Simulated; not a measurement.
# Pt2Bi2, a composed functional: a self-consistent calculation at fixed positions

Program: an electronic-structure code (development build), plane waves with its own PAW datasets. The cell is a known structure type with other elements put in, at an estimated volume. It was generated, and needn't be a real material.

## Input

Lengths are in Å, energies in eV and positions fractional. Keys for the starting density, mixing and convergence are left out.

```yaml
crystal:
  lattice:
    - [4.251594, 0.0, 0.0]
    - [-2.125797, 3.68199, 0.0]
    - [0.0, 0.0, 5.458046]
  atoms:
    - { symbol: Pt, position: [0.3333, 0.6667, 0.25] }
    - { symbol: Pt, position: [0.6666, 0.3333, 0.75] }
    - { symbol: Bi, position: [0.0, 0.0, 0.0] }
    - { symbol: Bi, position: [0.0, 0.0, 0.5] }
kpoints:
  mp_grid: { grid: [3, 3, 2], shift: [0, 0, 0] }
magnetization:
  spin_polarized: false
scf:
  occupations: { method: fermi_dirac }
hamiltonian:
  pseudopotentials: { kind: paw }
  xc:
    exchange: pbe
    correlation: pbe
    exx: { coeff: 0.25, omega: 0.162 }
basis:
  ecutwfc: 420
```

## Result

The hybrid ran on the mesh above. Its free energy and density were then corrected to a 5×5×4 mesh, by adding the change that a PBE run showed between the two meshes.

- Free energy: -49849.0166 eV per cell, -12462.2542 eV per atom (its zero depends on the PAW datasets)
- Valence electrons: 66
- k-points at the start of the run: 8
- Spin: not polarised

Electrons near each atom are the smooth valence density's integral over a sphere (radii in Å: Pt 1.40, Bi 1.40). The spheres may overlap, only waves up to 11 Å⁻¹ are summed, and the values aren't ionic charges.

| Atom | Electrons |
|---|---|
| Pt 1 | 17.09 |
| Pt 2 | 17.09 |
| Bi 3 | 13.09 |
| Bi 4 | 13.09 |

Long-wave Fourier components of the smooth valence density, as its integral over the cell times exp(-iG·r), in electrons:

| h k l | d, Å | Re | Im |
|---|---|---|---|
| 0 1 0 | 3.682 | 6.13 | 0.00 |
| 1 0 0 | 3.682 | 6.12 | 0.00 |
| 1 -1 0 | 3.682 | 6.12 | 0.00 |
| 0 1 1 | 3.052 | 19.2 | 0.00 |
| 0 1 -1 | 3.052 | -19.2 | 0.00 |
| 1 0 1 | 3.052 | -19.2 | -0.01 |
| 1 0 -1 | 3.052 | 19.2 | 0.01 |
| 1 -1 1 | 3.052 | 19.2 | 0.01 |
| 1 -1 -1 | 3.052 | -19.2 | -0.01 |
| 0 0 2 | 2.729 | -5.62 | 0.00 |
| 0 1 2 | 2.192 | 17.7 | 0.00 |
| 0 1 -2 | 2.192 | 17.7 | 0.00 |
| 1 0 2 | 2.192 | 17.7 | 0.00 |
| 1 0 -2 | 2.192 | 17.7 | 0.00 |

This state isn't known to be the ground state.
